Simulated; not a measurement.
# O6Bi2Ag2, r2SCAN: a self-consistent calculation at fixed positions

Program: an electronic-structure code (development build), plane waves with its own PAW datasets. The cell matches entry 1509237 of the Crystallography Open Database, at 0.968 times its volume per atom.

## Input

Lengths are in Å, energies in eV and positions fractional. Keys for the starting density, mixing and convergence are left out.

```yaml
crystal:
  lattice:
    - [2.78957188, 1.6105636, 5.31375613]
    - [-2.78957188, 1.6105636, 5.31375613]
    - [0.0, -3.22111732, 5.31375613]
  atoms:
    - { symbol: O, position: [0.5375, 0.9415, 0.3025] }
    - { symbol: O, position: [0.3025, 0.5375, 0.9415] }
    - { symbol: O, position: [0.9415, 0.3025, 0.5375] }
    - { symbol: O, position: [0.4625, 0.0585, 0.6975] }
    - { symbol: O, position: [0.6975, 0.4625, 0.0585] }
    - { symbol: O, position: [0.0585, 0.6975, 0.4625] }
    - { symbol: Bi, position: [0.3404, 0.3404, 0.3404] }
    - { symbol: Bi, position: [0.6596, 0.6596, 0.6596] }
    - { symbol: Ag, position: [0.1312, 0.1312, 0.1312] }
    - { symbol: Ag, position: [0.8688, 0.8688, 0.8688] }
kpoints:
  mp_grid: { grid: [4, 4, 4], shift: [0.5, 0.5, 0.5] }
magnetization:
  spin_polarized: false
scf:
  occupations: { method: gaussian, width: 0.0297 }
  lower_state_search: "off"
hamiltonian:
  pseudopotentials: { kind: paw }
  xc: r2scan
basis:
  ecutwfc: 500
```

## Result

- Free energy: -43432.3288 eV per cell, -4343.2329 eV per atom (its zero depends on the PAW datasets)
- Energy extrapolated to zero smearing: -43432.3278 eV per cell
- Valence electrons: 104
- k-points at the start of the run: 12
- Spin: not polarised

Electrons near each atom are the smooth valence density's integral over a sphere (radii in Å: O 0.95, Bi 1.40, Ag 1.40). The spheres may overlap, only waves up to 11 Å⁻¹ are summed, and the values aren't ionic charges.

| Atom | Electrons |
|---|---|
| O 1 | 5.69 |
| O 2 | 5.69 |
| O 3 | 5.69 |
| O 4 | 5.69 |
| O 5 | 5.69 |
| O 6 | 5.69 |
| Bi 7 | 13.19 |
| Bi 8 | 13.19 |
| Ag 9 | 17.88 |
| Ag 10 | 17.88 |

Long-wave Fourier components of the smooth valence density, as its integral over the cell times exp(-iG·r), in electrons:

| h k l | d, Å | Re | Im |
|---|---|---|---|
| 1 1 1 | 5.314 | 3.69 | 0.00 |
| 0 0 1 | 4.624 | 5.87 | 0.00 |
| 0 1 0 | 4.624 | 5.87 | 0.00 |
| 1 0 0 | 4.624 | 5.87 | 0.00 |
| 1 1 0 | 4.132 | -15.2 | 0.00 |
| 0 1 1 | 4.132 | -15.2 | 0.00 |
| 1 0 1 | 4.132 | -15.2 | 0.00 |
| 1 2 1 | 3.074 | -33.2 | 0.00 |
| 1 1 2 | 3.074 | -33.2 | 0.00 |
| 2 1 1 | 3.074 | -33.2 | 0.00 |
| 0 1 -1 | 2.790 | 26.7 | 0.00 |
| 1 0 -1 | 2.790 | 26.7 | 0.00 |
| 1 -1 0 | 2.790 | 26.7 | 0.00 |
| 2 2 1 | 2.661 | -15.3 | 0.00 |

This state isn't known to be the ground state.
